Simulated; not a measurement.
# Os6O8, PBE: a self-consistent calculation at fixed positions

Program: an electronic-structure code (development build), plane waves with its own PAW datasets. The cell is a known structure type with other elements put in, then strained and with its atoms displaced. It was generated, and needn't be a real material.

## Input

Lengths are in Å, energies in eV and positions fractional. Keys for the starting density, mixing and convergence are left out.

```yaml
crystal:
  lattice:
    - [-0.082518, 4.158719, 4.244522]
    - [4.061383, -0.08594, 4.247944]
    - [4.122832, 4.22359, -0.147388]
  atoms:
    - { symbol: Os, position: [0.124556, 0.116149, 0.126699] }
    - { symbol: Os, position: [0.883187, 0.872442, 0.869583] }
    - { symbol: Os, position: [0.491656, 0.498741, 0.507447] }
    - { symbol: Os, position: [0.004792, 0.48729, 0.503564] }
    - { symbol: Os, position: [0.49229, 0.507457, 0.988848] }
    - { symbol: Os, position: [0.496526, 0.013532, 0.50804] }
    - { symbol: O, position: [0.265636, 0.262678, 0.260107] }
    - { symbol: O, position: [0.299172, 0.730081, 0.721176] }
    - { symbol: O, position: [0.261225, 0.274857, 0.709914] }
    - { symbol: O, position: [0.751194, 0.292792, 0.725579] }
    - { symbol: O, position: [0.683721, 0.257732, 0.260119] }
    - { symbol: O, position: [0.731092, 0.762109, 0.724488] }
    - { symbol: O, position: [0.272151, 0.709374, 0.236589] }
    - { symbol: O, position: [0.736932, 0.752565, 0.271526] }
kpoints:
  mp_grid: { grid: [4, 4, 4], shift: [0.0, 0.0, 0.0] }
magnetization:
  spin_polarized: false
scf:
  occupations: { method: fermi_dirac }
  lower_state_search: "off"
hamiltonian:
  pseudopotentials: { kind: paw }
  xc: pbe
basis:
  ecutwfc: 420
```

## Result

- Free energy: -72821.4731 eV per cell, -5201.5338 eV per atom (its zero depends on the PAW datasets)
- Energy extrapolated to zero smearing: -72821.2339 eV per cell
- Valence electrons: 144
- k-points at the start of the run: 36
- Spin: not polarised

Electrons near each atom are the smooth valence density's integral over a sphere (radii in Å: Os 1.40, O 0.95). The spheres may overlap, only waves up to 11 Å⁻¹ are summed, and the values aren't ionic charges.

| Atom | Electrons |
|---|---|
| Os 1 | 14.92 |
| Os 2 | 15.05 |
| Os 3 | 15.71 |
| Os 4 | 15.58 |
| Os 5 | 15.75 |
| Os 6 | 15.85 |
| O 7 | 5.87 |
| O 8 | 5.95 |
| O 9 | 5.92 |
| O 10 | 5.87 |
| O 11 | 5.89 |
| O 12 | 5.87 |
| O 13 | 5.88 |
| O 14 | 5.76 |

Long-wave Fourier components of the smooth valence density, as its integral over the cell times exp(-iG·r), in electrons:

| h k l | d, Å | Re | Im |
|---|---|---|---|
| 0 0 1 | 4.983 | -12.7 | 2.31 |
| 0 1 0 | 4.888 | -11.4 | -0.92 |
| 1 0 0 | 4.887 | -13.2 | -2.53 |
| 1 1 1 | 4.761 | 13.7 | -0.50 |
| 1 1 0 | 4.316 | 0.71 | 2.49 |
| 1 0 1 | 4.232 | 0.05 | -0.34 |
| 0 1 1 | 4.131 | -0.05 | 1.65 |
| 0 1 -1 | 3.077 | 19.2 | 4.34 |
| 1 0 -1 | 3.037 | 19.3 | -0.37 |
| 2 1 1 | 2.970 | -19.5 | 2.24 |
| 1 -1 0 | 2.965 | 19.1 | 2.18 |
| 1 1 2 | 2.948 | -18.0 | -0.85 |
| 1 2 1 | 2.935 | -18.6 | -5.05 |
| 1 1 -1 | 2.637 | 25.4 | -1.04 |

This state isn't known to be the ground state.
